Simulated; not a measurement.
# TbOsGa2Se, a composed functional: a self-consistent calculation at fixed positions

Program: an electronic-structure code (development build), plane waves with its own PAW datasets. The cell is a crystal's, with a point defect. It was generated, and needn't be a real material.

## Input

Lengths are in Å, energies in eV and positions fractional. Keys for the starting density, mixing and convergence are left out.

```yaml
crystal:
  lattice:
    - [-0.051317, 4.311838, 0.024537]
    - [4.196049, -0.051317, 0.05095]
    - [2.009785, 2.100123, -5.356177]
  atoms:
    - { symbol: Tb, position: [0.12773, 0.152211, 0.740674] }
    - { symbol: Os, position: [0.501532, 0.522049, 0.982336] }
    - { symbol: Ga, position: [0.897033, 0.381811, 0.239107] }
    - { symbol: Ga, position: [0.391567, 0.867116, 0.209755] }
    - { symbol: Se, position: [0.7353, 0.758204, 0.503536] }
kpoints:
  mp_grid: { grid: [5, 5, 4], shift: [0.5, 0.5, 0.5] }
magnetization:
  spin_polarized: false
scf:
  occupations: { method: fermi_dirac, width: 0.0224 }
  lower_state_search: standard
hamiltonian:
  pseudopotentials: { kind: paw }
  xc: { exchange: r2scan, correlation: pbe }
basis:
  ecutwfc: 500
```

## Result

- Free energy: -34404.2515 eV per cell, -6880.8503 eV per atom (its zero depends on the PAW datasets)
- Energy extrapolated to zero smearing: -34404.2477 eV per cell
- Valence electrons: 77
- k-points at the start of the run: 50
- Spin: not polarised

Electrons near each atom are the smooth valence density's integral over a sphere (radii in Å: Tb 1.40, Os 1.40, Ga 1.40, Se 1.40). The spheres may overlap, only waves up to 11 Å⁻¹ are summed, and the values aren't ionic charges.

| Atom | Electrons |
|---|---|
| Tb 1 | 16.69 |
| Os 2 | 15.05 |
| Ga 3 | 12.27 |
| Ga 4 | 12.43 |
| Se 5 | 15.32 |

Long-wave Fourier components of the smooth valence density, as its integral over the cell times exp(-iG·r), in electrons:

| h k l | d, Å | Re | Im |
|---|---|---|---|
| 0 0 1 | 5.393 | 2.19 | -4.89 |
| 1 0 0 | 4.019 | -2.97 | 2.42 |
| 1 0 1 | 3.987 | -2.85 | -5.21 |
| 0 1 0 | 3.941 | -3.54 | 3.51 |
| 0 1 1 | 3.878 | -0.03 | -1.24 |
| 1 -1 0 | 3.043 | 13.4 | 6.88 |
| 1 1 1 | 2.970 | 13.3 | -2.37 |
| 1 0 -1 | 2.777 | -16.5 | -17.2 |
| 0 1 -1 | 2.762 | -16.9 | -13.6 |
| 1 0 2 | 2.745 | -19.8 | 17.4 |
| 0 1 2 | 2.698 | -10.7 | 15.7 |
| 0 0 2 | 2.696 | -8.35 | -5.19 |
| 1 -1 1 | 2.661 | -5.16 | 27.8 |
| 1 -1 -1 | 2.640 | -5.78 | -27.8 |

This state isn't known to be the ground state.
